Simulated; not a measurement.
# Ti2PtSi4Al6, PBE: a self-consistent calculation at fixed positions

Program: an electronic-structure code (development build), plane waves with its own PAW datasets. The cell is a known structure type with other elements put in, then strained and with its atoms displaced. It was generated, and needn't be a real material.

## Input

Lengths are in Å, energies in eV and positions fractional. Keys for the starting density, mixing and convergence are left out.

```yaml
crystal:
  lattice:
    - [3.987573, 0.028978, 0.09329]
    - [-1.968691, 3.442923, 0.061299]
    - [-1.60404, 1.647535, 16.832106]
  atoms:
    - { symbol: Ti, position: [0.319592, 0.606051, 0.296785] }
    - { symbol: Ti, position: [0.550874, 0.412052, 0.696889] }
    - { symbol: Pt, position: [0.989364, 0.974498, 0.994499] }
    - { symbol: Si, position: [0.178528, 0.924131, 0.394131] }
    - { symbol: Si, position: [0.84576, 0.144658, 0.587733] }
    - { symbol: Si, position: [0.685054, 0.258082, 0.19017] }
    - { symbol: Si, position: [0.248418, 0.75015, 0.779601] }
    - { symbol: Al, position: [0.845483, 0.210962, 0.433104] }
    - { symbol: Al, position: [0.178791, 0.80353, 0.553101] }
    - { symbol: Al, position: [0.680161, 0.296771, 0.037226] }
    - { symbol: Al, position: [0.296482, 0.6552, 0.943732] }
    - { symbol: Al, position: [0.027355, 0.899967, 0.1419] }
    - { symbol: Al, position: [0.955366, 0.090197, 0.849361] }
kpoints:
  mp_grid: { grid: [5, 5, 1], shift: [0.0, 0.5, 0.5] }
magnetization:
  spin_polarized: false
scf:
  occupations: { method: fermi_dirac }
  lower_state_search: "off"
hamiltonian:
  pseudopotentials: { kind: paw }
  xc: pbe
basis:
  ecutwfc: 420
```

## Result

- Free energy: -23291.9794 eV per cell, -1791.6907 eV per atom (its zero depends on the PAW datasets)
- Energy extrapolated to zero smearing: -23291.8410 eV per cell
- Valence electrons: 76
- k-points at the start of the run: 13
- Spin: not polarised

Electrons near each atom are the smooth valence density's integral over a sphere (radii in Å: Ti 1.40, Pt 1.40, Si 1.40, Al 1.40). The spheres may overlap, only waves up to 11 Å⁻¹ are summed, and the values aren't ionic charges.

| Atom | Electrons |
|---|---|
| Ti 1 | 10.68 |
| Ti 2 | 10.65 |
| Pt 3 | 17.64 |
| Si 4 | 3.65 |
| Si 5 | 3.58 |
| Si 6 | 3.54 |
| Si 7 | 3.46 |
| Al 8 | 2.35 |
| Al 9 | 2.32 |
| Al 10 | 2.70 |
| Al 11 | 2.60 |
| Al 12 | 2.40 |
| Al 13 | 2.26 |

Long-wave Fourier components of the smooth valence density, as its integral over the cell times exp(-iG·r), in electrons:

| h k l | d, Å | Re | Im |
|---|---|---|---|
| 0 0 1 | 16.805 | 9.85 | 0.49 |
| 0 0 2 | 8.403 | 1.80 | 0.34 |
| 0 0 3 | 5.602 | 26.4 | 1.52 |
| 0 0 4 | 4.201 | 16.7 | 2.32 |
| 1 0 0 | 3.478 | 4.08 | -4.28 |
| 0 1 1 | 3.449 | 20.3 | 1.64 |
| 0 1 0 | 3.430 | 2.26 | 2.05 |
| 1 -1 -1 | 3.422 | 1.14 | -8.26 |
| 1 0 1 | 3.407 | 6.31 | -0.53 |
| 1 0 -1 | 3.405 | 21.0 | 5.45 |
| 1 -1 0 | 3.405 | 10.7 | -0.14 |
| 0 0 5 | 3.361 | 2.10 | 2.93 |
| 0 1 2 | 3.329 | 14.8 | 2.22 |
| 1 -1 -2 | 3.304 | 17.6 | 0.67 |

This state isn't known to be the ground state.
